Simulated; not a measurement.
# Zn2I8Ca2, LDA with spin-orbit coupling: a self-consistent calculation at fixed positions

Program: an electronic-structure code (development build), plane waves with its own PAW datasets. The cell is a known structure type with other elements put in, at an estimated volume. It was generated, and needn't be a real material.

## Input

Lengths are in Å, energies in eV and positions fractional. Keys for the starting density, mixing and convergence are left out.

```yaml
crystal:
  lattice:
    - [0.0, 7.203414, 0.0]
    - [7.203414, 0.0, 0.0]
    - [3.601707, 3.601707, -7.451061]
  atoms:
    - { symbol: Zn, position: [0.0, 0.0, 0.0] }
    - { symbol: Zn, position: [0.75, 0.25, 0.5] }
    - { symbol: I, position: [0.252, 0.357, 0.816] }
    - { symbol: I, position: [0.107, 0.182, 0.316] }
    - { symbol: I, position: [0.932, 0.827, 0.816] }
    - { symbol: I, position: [0.577, 0.502, 0.316] }
    - { symbol: I, position: [0.498, 0.893, 0.684] }
    - { symbol: I, position: [0.643, 0.068, 0.184] }
    - { symbol: I, position: [0.818, 0.423, 0.684] }
    - { symbol: I, position: [0.173, 0.748, 0.184] }
    - { symbol: Ca, position: [0.5, 0.5, 0.0] }
    - { symbol: Ca, position: [0.25, 0.75, 0.5] }
kpoints:
  mp_grid: { grid: [3, 3, 3], shift: [0.0, 0.0, 0.5] }
magnetization:
  noncollinear: true
  spin_orbit: true
scf:
  occupations: { method: fermi_dirac, width: 0.0102 }
hamiltonian:
  pseudopotentials: { kind: paw_fr }
  xc: lda
basis:
  ecutwfc: 420
```

## Result

- Free energy: -68920.1692 eV per cell, -5743.3474 eV per atom (its zero depends on the PAW datasets)
- Energy extrapolated to zero smearing: -68920.1692 eV per cell
- Valence electrons: 180
- k-points at the start of the run: 27 (the crystal's symmetry wasn't imposed)
- Spin: spinor wavefunctions, with every site's spin moment under 0.01 μB

Electrons near each atom are the smooth valence density's integral over a sphere (radii in Å: Zn 1.40, I 1.40, Ca 1.40). The spheres may overlap, only waves up to 11 Å⁻¹ are summed, and the values aren't ionic charges.

| Atom | Electrons |
|---|---|
| Zn 1 | 11.22 |
| Zn 2 | 11.22 |
| I 3 | 15.16 |
| I 4 | 15.16 |
| I 5 | 15.16 |
| I 6 | 15.16 |
| I 7 | 15.16 |
| I 8 | 15.16 |
| I 9 | 15.16 |
| I 10 | 15.16 |
| Ca 11 | 8.39 |
| Ca 12 | 8.39 |

Long-wave Fourier components of the smooth valence density, as its integral over the cell times exp(-iG·r), in electrons:

| h k l | d, Å | Re | Im |
|---|---|---|---|
| 0 1 0 | 6.486 | 3.26 | -3.26 |
| 1 0 0 | 6.486 | 3.26 | 3.26 |
| 0 1 1 | 6.486 | 3.26 | 3.26 |
| 1 0 1 | 6.486 | 3.26 | -3.26 |
| 1 1 0 | 4.205 | 31.2 | 0.00 |
| 1 -1 1 | 4.205 | 31.2 | 0.00 |
| 1 -1 -1 | 4.205 | 31.2 | 0.00 |
| 1 1 2 | 4.205 | 31.2 | 0.00 |
| 0 1 2 | 4.089 | 16.6 | -16.6 |
| 0 1 -1 | 4.089 | 16.6 | 16.6 |
| 1 0 2 | 4.089 | 16.6 | 16.6 |
| 1 0 -1 | 4.089 | 16.6 | -16.6 |
| 0 0 2 | 3.725 | -32.7 | 0.00 |
| 0 2 1 | 3.602 | -34.5 | 0.00 |

This state isn't known to be the ground state.
